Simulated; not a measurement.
# K2S2Rb2, RPBE: a self-consistent calculation at fixed positions

Program: an electronic-structure code (development build), plane waves with its own PAW datasets. The cell is a known structure type with other elements put in, at an estimated volume, with no exact symmetry. It was generated, and needn't be a real material.

## Input

Lengths are in Å, energies in eV and positions fractional. Keys for the starting density, mixing and convergence are left out.

```yaml
crystal:
  lattice:
    - [4.75289769, 0.01131428, -0.00186328]
    - [0.01131428, 4.83677533, -0.00161106]
    - [-0.00305562, -0.00264289, 8.08225623]
  atoms:
    - { symbol: K, position: [0.958615, 0.024516, 0.001122] }
    - { symbol: K, position: [0.52268, 0.538789, 0.038799] }
    - { symbol: S, position: [0.00088, 0.443726, 0.195313] }
    - { symbol: S, position: [0.556878, 0.949931, 0.826718] }
    - { symbol: Rb, position: [0.987201, 0.588339, 0.663931] }
    - { symbol: Rb, position: [0.542835, 0.044632, 0.352007] }
kpoints:
  mp_grid: { grid: [4, 4, 3], shift: [0.5, 0.0, 0.5] }
magnetization:
  spin_polarized: false
scf:
  occupations: { method: fermi_dirac, width: 0.0705 }
  lower_state_search: "off"
hamiltonian:
  pseudopotentials: { kind: paw }
  xc: rpbe
basis:
  ecutwfc: 420
```

## Result

- Free energy: -11446.2964 eV per cell, -1907.7161 eV per atom (its zero depends on the PAW datasets)
- Energy extrapolated to zero smearing: -11446.2964 eV per cell
- Valence electrons: 48
- k-points at the start of the run: 24
- Spin: not polarised

Electrons near each atom are the smooth valence density's integral over a sphere (radii in Å: K 1.40, S 1.32, Rb 1.40). The spheres may overlap, only waves up to 11 Å⁻¹ are summed, and the values aren't ionic charges.

| Atom | Electrons |
|---|---|
| K 1 | 8.16 |
| K 2 | 8.07 |
| S 3 | 5.41 |
| S 4 | 5.44 |
| Rb 5 | 7.48 |
| Rb 6 | 7.47 |

Long-wave Fourier components of the smooth valence density, as the integral over the cell of the density times exp(-iG·r), in electrons:

| h k l | d, Å | Re | Im |
|---|---|---|---|
| 0 0 1 | 8.082 | 11.8 | -1.87 |
| 0 1 0 | 4.837 | 0.88 | 2.03 |
| 1 0 0 | 4.753 | 0.36 | 6.49 |
| 0 1 -1 | 4.152 | 6.14 | -0.20 |
| 0 1 1 | 4.149 | -6.01 | 0.26 |
| 1 0 -1 | 4.098 | 0.26 | -1.18 |
| 1 0 1 | 4.096 | -0.30 | 5.24 |
| 0 0 2 | 4.041 | 1.93 | -1.84 |
| 1 1 0 | 3.398 | -4.09 | 2.20 |
| 1 -1 0 | 3.382 | -3.66 | 3.13 |
| 1 1 -1 | 3.134 | 13.5 | -2.49 |
| 1 1 1 | 3.131 | 10.6 | -5.64 |
| 1 -1 -1 | 3.120 | 10.8 | 5.43 |
| 1 -1 1 | 3.120 | 14.1 | 4.86 |

This state isn't known to be the ground state.
